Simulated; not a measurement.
# As4Sc4, r2SCAN: a self-consistent calculation at fixed positions

Program: an electronic-structure code (development build), plane waves with its own PAW datasets. The cell is strained, with displaced atoms. It was generated, and needn't be a real material.

## Input

Lengths are in Å, energies in eV and positions fractional. Keys for the starting density, mixing and convergence are left out.

```yaml
crystal:
  lattice:
    - [-2.904726, 2.791866, 5.414786]
    - [2.721392, -2.687456, 5.270915]
    - [2.819188, 2.745791, -0.019731]
  atoms:
    - { symbol: As, position: [0.250758, 0.250252, 0.992454] }
    - { symbol: As, position: [0.260954, 0.771278, 0.457675] }
    - { symbol: As, position: [0.773836, 0.213928, 0.516305] }
    - { symbol: As, position: [0.74048, 0.745517, 0.957902] }
    - { symbol: Sc, position: [0.990078, 0.011333, 0.012679] }
    - { symbol: Sc, position: [0.001039, 0.480317, 0.462463] }
    - { symbol: Sc, position: [0.518467, 0.95652, 0.507354] }
    - { symbol: Sc, position: [0.523804, 0.49192, 0.00719] }
kpoints:
  mp_grid: { grid: [3, 3, 5], shift: [0.0, 0.5, 0.5] }
magnetization:
  spin_polarized: false
scf:
  occupations: { method: fermi_dirac, width: 0.0974 }
  lower_state_search: "off"
hamiltonian:
  pseudopotentials: { kind: paw }
  xc: r2scan
basis:
  ecutwfc: 500
```

## Result

- Free energy: -28032.0753 eV per cell, -3504.0094 eV per atom (its zero depends on the PAW datasets)
- Energy extrapolated to zero smearing: -28032.0611 eV per cell
- Valence electrons: 104
- k-points at the start of the run: 23
- Spin: not polarised

Electrons near each atom are the smooth valence density's integral over a sphere (radii in Å: As 1.40, Sc 1.40). The spheres may overlap, only waves up to 11 Å⁻¹ are summed, and the values aren't ionic charges.

| Atom | Electrons |
|---|---|
| As 1 | 14.27 |
| As 2 | 14.34 |
| As 3 | 14.42 |
| As 4 | 14.46 |
| Sc 5 | 9.63 |
| Sc 6 | 9.46 |
| Sc 7 | 9.71 |
| Sc 8 | 9.47 |

Long-wave Fourier components of the smooth valence density, as the integral over the cell of the density times exp(-iG·r), in electrons:

| h k l | d, Å | Re | Im |
|---|---|---|---|
| 1 0 0 | 6.439 | 0.36 | 2.83 |
| 0 1 0 | 6.214 | 4.20 | 0.45 |
| 1 1 0 | 5.340 | -0.14 | -6.12 |
| 0 0 1 | 3.934 | 0.23 | -0.64 |
| 1 -1 0 | 3.923 | 1.25 | 7.39 |
| 1 0 -1 | 3.398 | 4.99 | 2.10 |
| 0 1 1 | 3.347 | -2.94 | -0.61 |
| 1 0 1 | 3.317 | -7.57 | -1.88 |
| 0 1 -1 | 3.301 | -5.38 | -3.49 |
| 2 1 0 | 3.288 | -0.08 | 2.05 |
| 2 0 0 | 3.219 | -15.8 | 0.67 |
| 1 2 0 | 3.197 | 8.42 | -1.49 |
| 1 1 -1 | 3.182 | -14.6 | 6.01 |
| 1 1 1 | 3.153 | -15.7 | -3.00 |

This state isn't known to be the ground state.
